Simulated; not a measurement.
# O6Cu4Sr2, r2SCAN +U: a self-consistent calculation at fixed positions

Program: an electronic-structure code (development build), plane waves with its own PAW datasets. The cell matches entry 4124613 of the Crystallography Open Database, at 1.030 times its volume per atom.

## Input

Lengths are in Å, energies in eV and positions fractional. Keys for the starting density, mixing and convergence are left out.

```yaml
crystal:
  lattice:
    - [1.98518054, 5.83889401, -3.52730219]
    - [1.98518054, -5.83889401, 0.0]
    - [1.98518054, 5.83889401, 3.52730219]
  atoms:
    - { symbol: O, position: [0.25, 0.5, 0.25] }
    - { symbol: O, position: [0.75, 0.5, 0.75] }
    - { symbol: Cu, position: [0.1671, 0.6658, 0.1671], spin: 1.0 }
    - { symbol: Cu, position: [0.6671, 0.6658, 0.6671], spin: 1.0 }
    - { symbol: Cu, position: [0.3329, 0.3342, 0.3329], spin: 1.0 }
    - { symbol: Cu, position: [0.8329, 0.3342, 0.8329], spin: 1.0 }
    - { symbol: O, position: [0.08495, 0.8301, 0.08495] }
    - { symbol: O, position: [0.58495, 0.8301, 0.58495] }
    - { symbol: O, position: [0.41505, 0.1699, 0.41505] }
    - { symbol: O, position: [0.91505, 0.1699, 0.91505] }
    - { symbol: Sr, position: [0.25, 0.0, 0.75] }
    - { symbol: Sr, position: [0.75, 0.0, 0.25] }
kpoints:
  mp_grid: { grid: [4, 5, 4], shift: [0.0, 0.0, 0.0] }
magnetization:
  spin_polarized: true
scf:
  occupations: { method: tetrahedron }
hamiltonian:
  pseudopotentials: { kind: paw }
  xc: r2scan
  hubbard:
    projectors: all-electron-ortho-atomic
    sites: [{ species: Cu, l: d, u_eff: 3.61 }]
basis:
  ecutwfc: 500
```

## Result

- Free energy: -37046.9285 eV per cell, -3087.2440 eV per atom (its zero depends on the PAW datasets)
- Valence electrons: 132
- k-points at the start of the run: 42 (the crystal's symmetry wasn't imposed)
- Spin: collinear
- Total spin moment of the cell: about 0.0 μB

Electrons near each atom are the smooth valence density's integral over a sphere (radii in Å: O 0.95, Cu 1.40, Sr 1.40). The spheres may overlap, only waves up to 11 Å⁻¹ are summed, and the values aren't ionic charges. The spin moments are the program's own, from other spheres that don't overlap.

| Atom | Electrons | Spin moment, μB |
|---|---|---|
| O 1 | 5.71 | 0.00 |
| O 2 | 5.71 | 0.00 |
| Cu 3 | 19.01 | -0.60 |
| Cu 4 | 19.01 | 0.60 |
| Cu 5 | 19.01 | 0.60 |
| Cu 6 | 19.01 | -0.60 |
| O 7 | 5.69 | -0.08 |
| O 8 | 5.69 | 0.08 |
| O 9 | 5.69 | 0.08 |
| O 10 | 5.69 | -0.08 |
| Sr 11 | 8.10 | 0.00 |
| Sr 12 | 8.10 | 0.00 |

Long-wave Fourier components of the smooth valence density, as its integral over the cell times exp(-iG·r), in electrons:

| h k l | d, Å | Re | Im |
|---|---|---|---|
| 1 -1 1 | 5.839 | -19.4 | 0.00 |
| 0 1 0 | 3.759 | -20.3 | 0.00 |
| 1 0 1 | 3.759 | -20.3 | 0.00 |
| 1 0 -1 | 3.527 | 80.2 | 0.00 |
| 0 1 -2 | 3.019 | -38.2 | 0.00 |
| 2 -1 0 | 3.019 | -38.2 | 0.00 |
| 2 -2 2 | 2.919 | -19.1 | 0.00 |
| 1 -2 1 | 2.780 | 38.4 | 0.00 |
| 2 -1 2 | 2.780 | 38.4 | 0.00 |
| 0 0 2 | 2.572 | -35.0 | 0.00 |
| 1 1 -1 | 2.572 | -35.0 | 0.00 |
| 1 -1 -1 | 2.572 | -35.0 | 0.00 |
| 2 0 0 | 2.572 | -35.0 | 0.00 |
| 3 -2 1 | 2.249 | -30.8 | 0.00 |

This state isn't known to be the ground state.
